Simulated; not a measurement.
# Tm3Sm, r2SCAN: a self-consistent calculation at fixed positions

Program: an electronic-structure code (development build), plane waves with its own PAW datasets. The cell is a known structure type with other elements put in, at an estimated volume. It was generated, and needn't be a real material.

## Input

Lengths are in Å, energies in eV and positions fractional. Keys for the starting density, mixing and convergence are left out.

```yaml
crystal:
  lattice:
    - [4.772003, 0.0, 0.0]
    - [0.0, 4.772003, 0.0]
    - [0.0, 0.0, 4.772003]
  atoms:
    - { symbol: Tm, position: [0.0, 0.5, 0.5] }
    - { symbol: Tm, position: [0.5, 0.0, 0.5] }
    - { symbol: Tm, position: [0.5, 0.5, 0.0] }
    - { symbol: Sm, position: [0.0, 0.0, 0.0] }
kpoints:
  mp_grid: { grid: [4, 4, 4], shift: [0.0, 0.0, 0.0] }
magnetization:
  spin_polarized: false
scf:
  occupations: { method: fermi_dirac }
  lower_state_search: "off"
hamiltonian:
  pseudopotentials: { kind: paw }
  xc: r2scan
basis:
  ecutwfc: 500
```

## Result

- Free energy: -47017.9828 eV per cell, -11754.4957 eV per atom (its zero depends on the PAW datasets)
- Energy extrapolated to zero smearing: -47017.4076 eV per cell
- Valence electrons: 85
- k-points at the start of the run: 10
- Spin: not polarised

Electrons near each atom are the smooth valence density's integral over a sphere (radii in Å: Tm 1.40, Sm 1.40). The spheres may overlap, only waves up to 11 Å⁻¹ are summed, and the values aren't ionic charges.

| Atom | Electrons |
|---|---|
| Tm 1 | 20.99 |
| Tm 2 | 20.99 |
| Tm 3 | 20.99 |
| Sm 4 | 13.83 |

Long-wave Fourier components of the smooth valence density, as its integral over the cell times exp(-iG·r), in electrons:

| h k l | d, Å | Re | Im |
|---|---|---|---|
| 0 0 1 | 4.772 | -7.17 | 0.00 |
| 0 1 0 | 4.772 | -7.17 | 0.00 |
| 1 0 0 | 4.772 | -7.17 | 0.00 |
| 0 1 1 | 3.374 | -7.18 | 0.00 |
| 0 1 -1 | 3.374 | -7.18 | 0.00 |
| 1 0 1 | 3.374 | -7.18 | 0.00 |
| 1 0 -1 | 3.374 | -7.18 | 0.00 |
| 1 1 0 | 3.374 | -7.18 | 0.00 |
| 1 -1 0 | 3.374 | -7.18 | 0.00 |
| 1 1 1 | 2.755 | 52.7 | 0.00 |
| 1 1 -1 | 2.755 | 52.7 | 0.00 |
| 1 -1 1 | 2.755 | 52.7 | 0.00 |
| 1 -1 -1 | 2.755 | 52.7 | 0.00 |
| 0 0 2 | 2.386 | 47.5 | 0.00 |

A later search on this cell and these settings reached a state 90 meV per atom lower, so the state above isn't the ground state.
